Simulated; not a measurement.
# Si2Er, r2SCAN: a self-consistent calculation at fixed positions

Program: an electronic-structure code (development build), plane waves with its own PAW datasets. The cell is a known structure type with other elements put in, at an estimated volume. It was generated, and needn't be a real material.

## Input

Lengths are in Å, energies in eV and positions fractional. Keys for the starting density, mixing and convergence are left out.

```yaml
crystal:
  lattice:
    - [1.848721, 3.202077, 0.0]
    - [-1.848721, 3.202077, 0.0]
    - [0.0, 0.0, 4.284902]
  atoms:
    - { symbol: Si, position: [0.3333, 0.3334, 0.5] }
    - { symbol: Si, position: [0.6666, 0.6667, 0.5] }
    - { symbol: Er, position: [0.0, 0.0, 0.0] }
kpoints:
  mp_grid: { grid: [6, 6, 4], shift: [0.0, 0.0, 0.0] }
magnetization:
  spin_polarized: false
scf:
  occupations: { method: fermi_dirac }
  lower_state_search: standard
hamiltonian:
  pseudopotentials: { kind: paw }
  xc: r2scan
basis:
  ecutwfc: 500
```

## Result

- Free energy: -13375.9004 eV per cell, -4458.6335 eV per atom (its zero depends on the PAW datasets)
- Energy extrapolated to zero smearing: -13375.7342 eV per cell
- Valence electrons: 30
- k-points at the start of the run: 76 (the crystal's symmetry wasn't imposed)
- Spin: not polarised

Electrons near each atom are the smooth valence density's integral over a sphere (radii in Å: Si 1.40, Er 1.40). The spheres may overlap, only waves up to 11 Å⁻¹ are summed, and the values aren't ionic charges.

| Atom | Electrons |
|---|---|
| Si 1 | 4.16 |
| Si 2 | 4.16 |
| Er 3 | 20.13 |

Long-wave Fourier components of the smooth valence density, as its integral over the cell times exp(-iG·r), in electrons:

| h k l | d, Å | Re | Im |
|---|---|---|---|
| 0 0 1 | 4.285 | 13.2 | 0.00 |
| 0 1 0 | 3.202 | 13.8 | 0.00 |
| 1 0 0 | 3.202 | 13.8 | 0.00 |
| 1 1 0 | 3.202 | 13.8 | 0.00 |
| 0 1 1 | 2.565 | 13.6 | 0.00 |
| 0 1 -1 | 2.565 | 13.6 | 0.00 |
| 1 0 1 | 2.565 | 13.6 | 0.00 |
| 1 0 -1 | 2.565 | 13.6 | 0.00 |
| 1 1 1 | 2.565 | 13.6 | 0.00 |
| 1 1 -1 | 2.565 | 13.6 | 0.00 |
| 0 0 2 | 2.143 | 11.3 | 0.00 |
| 1 -1 0 | 1.849 | 9.07 | 0.00 |
| 2 1 0 | 1.849 | 9.07 | 0.00 |
| 1 2 0 | 1.849 | 9.07 | 0.00 |

This state isn't known to be the ground state.
